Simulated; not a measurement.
# K2Zn2Sb2, r2SCAN: a self-consistent calculation at fixed positions

Program: an electronic-structure code (development build), plane waves with its own PAW datasets. The cell is strained, with displaced atoms. It was generated, and needn't be a real material.

## Input

Lengths are in Å, energies in eV and positions fractional. Keys for the starting density, mixing and convergence are left out.

```yaml
crystal:
  lattice:
    - [4.622921, -0.022876, 0.000926]
    - [-2.331272, 4.00789, 0.005653]
    - [0.002142, 0.016334, 10.575899]
  atoms:
    - { symbol: K, position: [0.004281, 0.990993, 0.012032] }
    - { symbol: K, position: [0.031738, 0.013301, 0.509005] }
    - { symbol: Zn, position: [0.255634, 0.632145, 0.748719] }
    - { symbol: Zn, position: [0.649297, 0.294469, 0.228916] }
    - { symbol: Sb, position: [0.341308, 0.701231, 0.259985] }
    - { symbol: Sb, position: [0.719023, 0.379044, 0.759957] }
kpoints:
  mp_grid: { grid: [5, 5, 2], shift: [0.5, 0.5, 0.5] }
magnetization:
  spin_polarized: false
scf:
  occupations: { method: fermi_dirac, width: 0.0186 }
  lower_state_search: "off"
hamiltonian:
  pseudopotentials: { kind: paw }
  xc: r2scan
basis:
  ecutwfc: 500
```

## Result

- Free energy: -22736.0156 eV per cell, -3789.3359 eV per atom (its zero depends on the PAW datasets)
- Energy extrapolated to zero smearing: -22736.0156 eV per cell
- Valence electrons: 72
- k-points at the start of the run: 25
- Spin: not polarised

Electrons near each atom are the smooth valence density's integral over a sphere (radii in Å: K 1.40, Zn 1.40, Sb 1.40). The spheres may overlap, only waves up to 11 Å⁻¹ are summed, and the values aren't ionic charges.

| Atom | Electrons |
|---|---|
| K 1 | 7.82 |
| K 2 | 7.81 |
| Zn 3 | 11.42 |
| Zn 4 | 11.20 |
| Sb 5 | 13.19 |
| Sb 6 | 13.35 |

Long-wave Fourier components of the smooth valence density, as the integral over the cell of the density times exp(-iG·r), in electrons:

| h k l | d, Å | Re | Im |
|---|---|---|---|
| 0 0 1 | 10.576 | 1.43 | -0.06 |
| 0 0 2 | 5.288 | -31.3 | -1.69 |
| 1 -1 0 | 4.019 | -13.3 | -2.93 |
| 0 1 0 | 3.996 | -7.98 | 0.63 |
| 1 0 0 | 3.985 | -1.75 | -1.65 |
| 1 -1 -1 | 3.758 | -3.73 | -1.83 |
| 1 -1 1 | 3.755 | 2.49 | -1.97 |
| 0 1 1 | 3.742 | 0.95 | -9.80 |
| 0 1 -1 | 3.735 | -2.06 | 6.81 |
| 1 0 1 | 3.731 | -2.66 | 12.0 |
| 1 0 -1 | 3.726 | 1.89 | -5.43 |
| 0 0 3 | 3.525 | -3.39 | -1.02 |
| 1 -1 -2 | 3.201 | 34.5 | 1.49 |
| 1 -1 2 | 3.198 | 31.0 | -1.07 |

This state isn't known to be the ground state.
